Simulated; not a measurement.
# Bi2P2O8, a composed functional: a self-consistent calculation at fixed positions

Program: an electronic-structure code (development build), plane waves with its own PAW datasets. The cell matches entry 7023720 of the Crystallography Open Database, at 1.027 times its volume per atom.

## Input

Lengths are in Å, energies in eV and positions fractional. Keys for the starting density, mixing and convergence are left out.

```yaml
crystal:
  lattice:
    - [4.92474976, 0.0, 0.0]
    - [0.0, 7.13115721, 0.0]
    - [-0.52090504, 0.0, 4.71600432]
  atoms:
    - { symbol: Bi, position: [0.1424, 0.25, 0.1671] }
    - { symbol: Bi, position: [0.8576, 0.75, 0.8329] }
    - { symbol: P, position: [0.3733, 0.75, 0.3027] }
    - { symbol: P, position: [0.6267, 0.25, 0.6973] }
    - { symbol: O, position: [0.6761, 0.75, 0.2291] }
    - { symbol: O, position: [0.3239, 0.25, 0.7709] }
    - { symbol: O, position: [0.6013, 0.25, 0.3655] }
    - { symbol: O, position: [0.3987, 0.75, 0.6345] }
    - { symbol: O, position: [0.2102, 0.5802, 0.175] }
    - { symbol: O, position: [0.7898, 0.0802, 0.825] }
    - { symbol: O, position: [0.7898, 0.4198, 0.825] }
    - { symbol: O, position: [0.2102, 0.9198, 0.175] }
kpoints:
  mp_grid: { grid: [4, 3, 4], shift: [0.5, 0.5, 0.0] }
magnetization:
  spin_polarized: false
scf:
  occupations: { method: fermi_dirac }
  lower_state_search: "off"
hamiltonian:
  pseudopotentials: { kind: paw }
  xc: { exchange: r2scan, correlation: pbesol }
basis:
  ecutwfc: 500
```

## Result

- Free energy: -30938.9719 eV per cell, -2578.2477 eV per atom (its zero depends on the PAW datasets)
- Energy extrapolated to zero smearing: -30938.9719 eV per cell
- Valence electrons: 88
- k-points at the start of the run: 16
- Spin: not polarised

Electrons near each atom are the smooth valence density's integral over a sphere (radii in Å: Bi 1.40, P 1.39, O 0.95). The spheres may overlap, only waves up to 11 Å⁻¹ are summed, and the values aren't ionic charges.

| Atom | Electrons |
|---|---|
| Bi 1 | 12.48 |
| Bi 2 | 12.48 |
| P 3 | 9.45 |
| P 4 | 9.45 |
| O 5 | 5.93 |
| O 6 | 5.93 |
| O 7 | 5.89 |
| O 8 | 5.89 |
| O 9 | 5.94 |
| O 10 | 5.94 |
| O 11 | 5.94 |
| O 12 | 5.94 |

Long-wave Fourier components of the smooth valence density, as its integral over the cell times exp(-iG·r), in electrons:

| h k l | d, Å | Re | Im |
|---|---|---|---|
| 1 0 0 | 4.895 | 1.36 | 0.00 |
| 0 0 1 | 4.716 | 13.0 | 0.00 |
| 1 1 0 | 4.036 | -5.28 | 0.00 |
| 1 -1 0 | 4.036 | 5.28 | 0.00 |
| 0 1 1 | 3.934 | -1.13 | 0.00 |
| 0 1 -1 | 3.934 | 1.13 | 0.00 |
| 1 0 -1 | 3.599 | 32.6 | 0.00 |
| 0 2 0 | 3.566 | -31.4 | 0.00 |
| 1 0 1 | 3.224 | -4.71 | 0.00 |
| 1 1 -1 | 3.213 | -0.16 | 0.00 |
| 1 -1 -1 | 3.213 | 0.16 | 0.00 |
| 1 1 1 | 2.938 | -14.1 | 0.00 |
| 1 -1 1 | 2.938 | 14.1 | 0.00 |
| 1 2 0 | 2.882 | 5.76 | 0.00 |

This state isn't known to be the ground state.
